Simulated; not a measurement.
# FeCl2, r2SCAN: a self-consistent calculation at fixed positions

Program: an electronic-structure code (development build), plane waves with its own PAW datasets. The cell matches entry 9014952 of the Crystallography Open Database, at 0.985 times its volume per atom.

## Input

Lengths are in Å, energies in eV and positions fractional. Keys for the starting density, mixing and convergence are left out.

```yaml
crystal:
  lattice:
    - [1.786777, 3.094786, 0.0]
    - [-1.786777, 3.094786, 0.0]
    - [0.0, -2.06319, 5.764913]
  atoms:
    - { symbol: Fe, position: [0.0, 0.0, 0.0] }
    - { symbol: Cl, position: [0.58793, 0.58794, 0.7638] }
    - { symbol: Cl, position: [0.41207, 0.41206, 0.2362] }
kpoints:
  mp_grid: { grid: [6, 6, 3], shift: [0.5, 0.5, 0.5] }
magnetization:
  spin_polarized: false
scf:
  occupations: { method: fermi_dirac }
  lower_state_search: "off"
hamiltonian:
  pseudopotentials: { kind: paw }
  xc: r2scan
basis:
  ecutwfc: 500
```

## Result

- Free energy: -6654.4718 eV per cell, -2218.1573 eV per atom (its zero depends on the PAW datasets)
- Energy extrapolated to zero smearing: -6654.4713 eV per cell
- Valence electrons: 30
- k-points at the start of the run: 33
- Spin: not polarised

Electrons near each atom are the smooth valence density's integral over a sphere (radii in Å: Fe 1.40, Cl 1.28). The spheres may overlap, only waves up to 11 Å⁻¹ are summed, and the values aren't ionic charges.

| Atom | Electrons |
|---|---|
| Fe 1 | 15.27 |
| Cl 2 | 6.22 |
| Cl 3 | 6.22 |

Long-wave Fourier components of the smooth valence density, as its integral over the cell times exp(-iG·r), in electrons:

| h k l | d, Å | Re | Im |
|---|---|---|---|
| 0 0 1 | 5.765 | 15.3 | 0.00 |
| 0 1 0 | 3.046 | 5.43 | 0.00 |
| 1 0 0 | 3.046 | 5.43 | 0.00 |
| 1 1 -1 | 3.046 | 5.43 | 0.00 |
| 0 1 -1 | 2.914 | 14.2 | 0.00 |
| 1 0 -1 | 2.914 | 14.2 | 0.00 |
| 1 1 0 | 2.914 | 14.2 | 0.00 |
| 0 0 2 | 2.882 | 4.72 | 0.00 |
| 0 1 1 | 2.517 | 7.09 | 0.00 |
| 1 0 1 | 2.517 | 7.09 | 0.00 |
| 1 1 -2 | 2.517 | 7.09 | 0.00 |
| 0 1 -2 | 2.306 | 13.5 | 0.00 |
| 1 0 -2 | 2.306 | 13.5 | 0.00 |
| 1 1 1 | 2.306 | 13.5 | 0.00 |

This state isn't known to be the ground state.
